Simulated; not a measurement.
# B2Zn2Sb2, PBE: a self-consistent calculation at fixed positions

Program: an electronic-structure code (development build), plane waves with its own PAW datasets. The cell is a known structure type with other elements put in, at an estimated volume. It was generated, and needn't be a real material.

## Input

Lengths are in Å, energies in eV and positions fractional. Keys for the starting density, mixing and convergence are left out.

```yaml
crystal:
  lattice:
    - [3.809065, 0.0, 0.0]
    - [-1.904532, 3.298751, 0.0]
    - [0.0, 0.0, 8.809511]
  atoms:
    - { symbol: B, position: [0.0, 0.0, 0.0] }
    - { symbol: B, position: [0.0, 0.0, 0.5] }
    - { symbol: Zn, position: [0.3333, 0.6667, 0.75] }
    - { symbol: Zn, position: [0.6666, 0.3333, 0.25] }
    - { symbol: Sb, position: [0.3333, 0.6667, 0.25] }
    - { symbol: Sb, position: [0.6666, 0.3333, 0.75] }
kpoints:
  mp_grid: { grid: [6, 6, 2], shift: [0.0, 0.0, 0.0] }
magnetization:
  spin_polarized: false
scf:
  occupations: { method: fermi_dirac }
  lower_state_search: "off"
hamiltonian:
  pseudopotentials: { kind: paw }
  xc: pbe
basis:
  ecutwfc: 420
```

## Result

- Free energy: -19905.5629 eV per cell, -3317.5938 eV per atom (its zero depends on the PAW datasets)
- Energy extrapolated to zero smearing: -19905.5340 eV per cell
- Valence electrons: 60
- k-points at the start of the run: 26
- Spin: not polarised

Electrons near each atom are the smooth valence density's integral over a sphere (radii in Å: B 1.15, Zn 1.40, Sb 1.40). The spheres may overlap, only waves up to 11 Å⁻¹ are summed, and the values aren't ionic charges.

| Atom | Electrons |
|---|---|
| B 1 | 2.00 |
| B 2 | 2.00 |
| Zn 3 | 12.30 |
| Zn 4 | 12.30 |
| Sb 5 | 13.68 |
| Sb 6 | 13.68 |

Long-wave Fourier components of the smooth valence density, as its integral over the cell times exp(-iG·r), in electrons:

| h k l | d, Å | Re | Im |
|---|---|---|---|
| 0 0 2 | 4.405 | -38.8 | 0.00 |
| 0 1 0 | 3.299 | -15.6 | 0.00 |
| 1 -1 0 | 3.299 | -15.6 | -0.01 |
| 1 0 0 | 3.299 | -15.6 | -0.01 |
| 0 1 1 | 3.089 | 0.92 | 0.00 |
| 0 1 -1 | 3.089 | -0.92 | 0.00 |
| 1 -1 1 | 3.089 | 0.92 | 0.00 |
| 1 -1 -1 | 3.089 | -0.92 | 0.00 |
| 1 0 1 | 3.089 | -0.92 | 0.00 |
| 1 0 -1 | 3.089 | 0.92 | 0.00 |
| 0 1 2 | 2.640 | 17.5 | 0.00 |
| 0 1 -2 | 2.640 | 17.5 | 0.00 |
| 1 -1 2 | 2.640 | 17.6 | 0.00 |
| 1 -1 -2 | 2.640 | 17.6 | 0.00 |

This state isn't known to be the ground state.
